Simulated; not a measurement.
# O6Tm2GdRe, a composed functional: a self-consistent calculation at fixed positions

Program: an electronic-structure code (development build), plane waves with its own PAW datasets. The cell is disordered. It was generated, and needn't be a real material.

## Input

Lengths are in Å, energies in eV and positions fractional. Keys for the starting density, mixing and convergence are left out.

```yaml
crystal:
  lattice:
    - [4.32137, -0.879733, -0.53674]
    - [0.024733, 5.797409, 0.448414]
    - [0.154773, -0.01073, 5.344041]
  atoms:
    - { symbol: O, position: [0.362565, 0.030823, 0.423015] }
    - { symbol: O, position: [0.43099, 0.634957, 0.423776] }
    - { symbol: O, position: [0.87147, 0.635801, 0.057307] }
    - { symbol: O, position: [0.516603, 0.554577, 0.155225] }
    - { symbol: O, position: [0.241279, 0.710983, 0.140765] }
    - { symbol: O, position: [0.661725, 0.531557, 0.649753] }
    - { symbol: Tm, position: [0.83163, 0.279856, 0.31529] }
    - { symbol: Tm, position: [0.568278, 0.87992, 0.815818] }
    - { symbol: Gd, position: [0.218544, 0.300295, 0.843505] }
    - { symbol: Re, position: [0.921064, 0.798525, 0.411396] }
kpoints:
  mp_grid: { grid: [4, 3, 4], shift: [0.5, 0.5, 0.5] }
magnetization:
  spin_polarized: false
scf:
  occupations: { method: fermi_dirac }
  lower_state_search: standard
hamiltonian:
  pseudopotentials: { kind: paw }
  xc: { exchange: r2scan, correlation: pbe }
basis:
  ecutwfc: 500
```

## Result

- Free energy: -49452.1721 eV per cell, -4945.2172 eV per atom (its zero depends on the PAW datasets)
- Energy extrapolated to zero smearing: -49451.8481 eV per cell
- Valence electrons: 115
- k-points at the start of the run: 24
- Spin: not polarised

Electrons near each atom are the smooth valence density's integral over a sphere (radii in Å: O 0.95, Tm 1.40, Gd 1.40, Re 1.40). The spheres may overlap, only waves up to 11 Å⁻¹ are summed, and the values aren't ionic charges.

| Atom | Electrons |
|---|---|
| O 1 | 5.62 |
| O 2 | 5.65 |
| O 3 | 5.69 |
| O 4 | 5.75 |
| O 5 | 5.68 |
| O 6 | 5.67 |
| Tm 7 | 20.98 |
| Tm 8 | 20.99 |
| Gd 9 | 15.90 |
| Re 10 | 13.56 |

Long-wave Fourier components of the smooth valence density, as its integral over the cell times exp(-iG·r), in electrons:

| h k l | d, Å | Re | Im |
|---|---|---|---|
| 0 1 0 | 5.685 | -3.48 | 7.04 |
| 0 0 1 | 5.315 | -3.45 | -5.41 |
| 1 0 0 | 4.337 | -7.54 | 13.7 |
| 0 1 1 | 4.000 | -8.89 | 12.7 |
| 1 -1 0 | 3.831 | -2.65 | 15.1 |
| 0 1 -1 | 3.775 | 2.07 | -9.52 |
| 1 0 -1 | 3.498 | -18.0 | 10.2 |
| 1 -1 -1 | 3.282 | 17.1 | -5.24 |
| 1 0 1 | 3.237 | 4.29 | -29.1 |
| 1 1 0 | 3.161 | -9.46 | -15.0 |
| 1 -1 1 | 2.959 | -10.4 | 25.5 |
| 0 2 0 | 2.842 | -21.0 | 15.1 |
| 1 1 -1 | 2.747 | -14.1 | 36.6 |
| 1 1 1 | 2.687 | -15.5 | -31.6 |

This state isn't known to be the ground state.
